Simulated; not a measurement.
# Cs4Mo2Cl12Pd, r2SCAN: a self-consistent calculation at fixed positions

Program: an electronic-structure code (development build), plane waves with its own PAW datasets. The cell is a crystal's, with a point defect. It was generated, and needn't be a real material.

## Input

Lengths are in Å, energies in eV and positions fractional. Keys for the starting density, mixing and convergence are left out.

```yaml
crystal:
  lattice:
    - [-5.079841, 9.964118, 5.07183]
    - [5.172982, -0.01835, 5.201672]
    - [5.204938, 5.069761, -0.050306]
  atoms:
    - { symbol: Cs, position: [0.124524, 0.368194, 0.230954] }
    - { symbol: Cs, position: [0.616589, 0.870236, 0.256939] }
    - { symbol: Cs, position: [0.383538, 0.118908, 0.743049] }
    - { symbol: Cs, position: [0.866535, 0.653085, 0.734285] }
    - { symbol: Mo, position: [0.001432, 0.002642, 0.998689], spin: 2.0 }
    - { symbol: Mo, position: [0.505706, 0.514332, 0.985298], spin: 2.0 }
    - { symbol: Cl, position: [0.117073, 0.905335, 0.211564] }
    - { symbol: Cl, position: [0.617889, 0.368418, 0.230889] }
    - { symbol: Cl, position: [0.123627, 0.896595, 0.748978] }
    - { symbol: Cl, position: [0.621908, 0.381685, 0.775631] }
    - { symbol: Cl, position: [0.383901, 0.632274, 0.770381] }
    - { symbol: Cl, position: [0.89651, 0.122804, 0.758879] }
    - { symbol: Cl, position: [0.37561, 0.627743, 0.2319] }
    - { symbol: Cl, position: [0.874086, 0.091491, 0.25938] }
    - { symbol: Cl, position: [0.116725, 0.33781, 0.798668] }
    - { symbol: Cl, position: [0.612531, 0.839942, 0.769254] }
    - { symbol: Cl, position: [0.375592, 0.169154, 0.210887] }
    - { symbol: Cl, position: [0.873916, 0.657758, 0.235631] }
    - { symbol: Pd, position: [0.749, 0.198304, 0.563837], spin: 1.0 }
kpoints:
  mp_grid: { grid: [2, 3, 3], shift: [0.0, 0.5, 0.0] }
magnetization:
  spin_polarized: true
scf:
  occupations: { method: fermi_dirac }
hamiltonian:
  pseudopotentials: { kind: paw }
  xc: r2scan
basis:
  ecutwfc: 500
```

## Result

- Free energy: -52696.2651 eV per cell, -2773.4876 eV per atom (its zero depends on the PAW datasets)
- Energy extrapolated to zero smearing: -52696.1243 eV per cell
- Valence electrons: 166
- k-points at the start of the run: 10
- Spin: collinear
- Total spin moment of the cell: about 4.0 μB

Electrons near each atom are the smooth valence density's integral over a sphere (radii in Å: Cs 1.40, Mo 1.40, Cl 1.28, Pd 1.40). The spheres may overlap, only waves up to 11 Å⁻¹ are summed, and the values aren't ionic charges. The spin moments are the program's own, from other spheres that don't overlap.

| Atom | Electrons | Spin moment, μB |
|---|---|---|
| Cs 1 | 6.69 | 0.00 |
| Cs 2 | 6.69 | 0.00 |
| Cs 3 | 6.69 | 0.00 |
| Cs 4 | 6.69 | 0.00 |
| Mo 5 | 12.69 | 1.41 |
| Mo 6 | 12.66 | 1.48 |
| Cl 7 | 6.33 | 0.02 |
| Cl 8 | 6.28 | 0.01 |
| Cl 9 | 6.23 | 0.02 |
| Cl 10 | 6.30 | 0.02 |
| Cl 11 | 6.30 | 0.03 |
| Cl 12 | 6.37 | -0.01 |
| Cl 13 | 6.22 | 0.01 |
| Cl 14 | 6.27 | 0.01 |
| Cl 15 | 6.29 | 0.03 |
| Cl 16 | 6.38 | 0.02 |
| Cl 17 | 6.25 | 0.01 |
| Cl 18 | 6.26 | 0.01 |
| Pd 19 | 16.96 | -0.55 |

Long-wave Fourier components of the smooth valence density, as its integral over the cell times exp(-iG·r), in electrons:

| h k l | d, Å | Re | Im |
|---|---|---|---|
| 1 0 0 | 11.682 | -0.91 | 17.5 |
| 0 1 0 | 6.277 | 8.35 | -13.9 |
| 0 1 1 | 6.236 | -1.74 | 14.2 |
| 1 0 1 | 6.158 | -6.59 | -18.8 |
| 0 0 1 | 5.992 | 17.1 | 7.26 |
| 1 -1 0 | 5.941 | 18.6 | 6.07 |
| 1 1 1 | 5.913 | 15.2 | 0.38 |
| 2 0 0 | 5.841 | 13.0 | -1.24 |
| 1 1 0 | 5.193 | 35.6 | 1.50 |
| 1 -1 -1 | 5.165 | 35.9 | 1.66 |
| 2 0 1 | 5.029 | 35.5 | -6.71 |
| 1 0 -1 | 4.768 | 5.34 | -15.3 |
| 2 -1 0 | 4.665 | 0.72 | -13.1 |
| 2 1 1 | 4.655 | -1.98 | -12.0 |

This state isn't known to be the ground state.
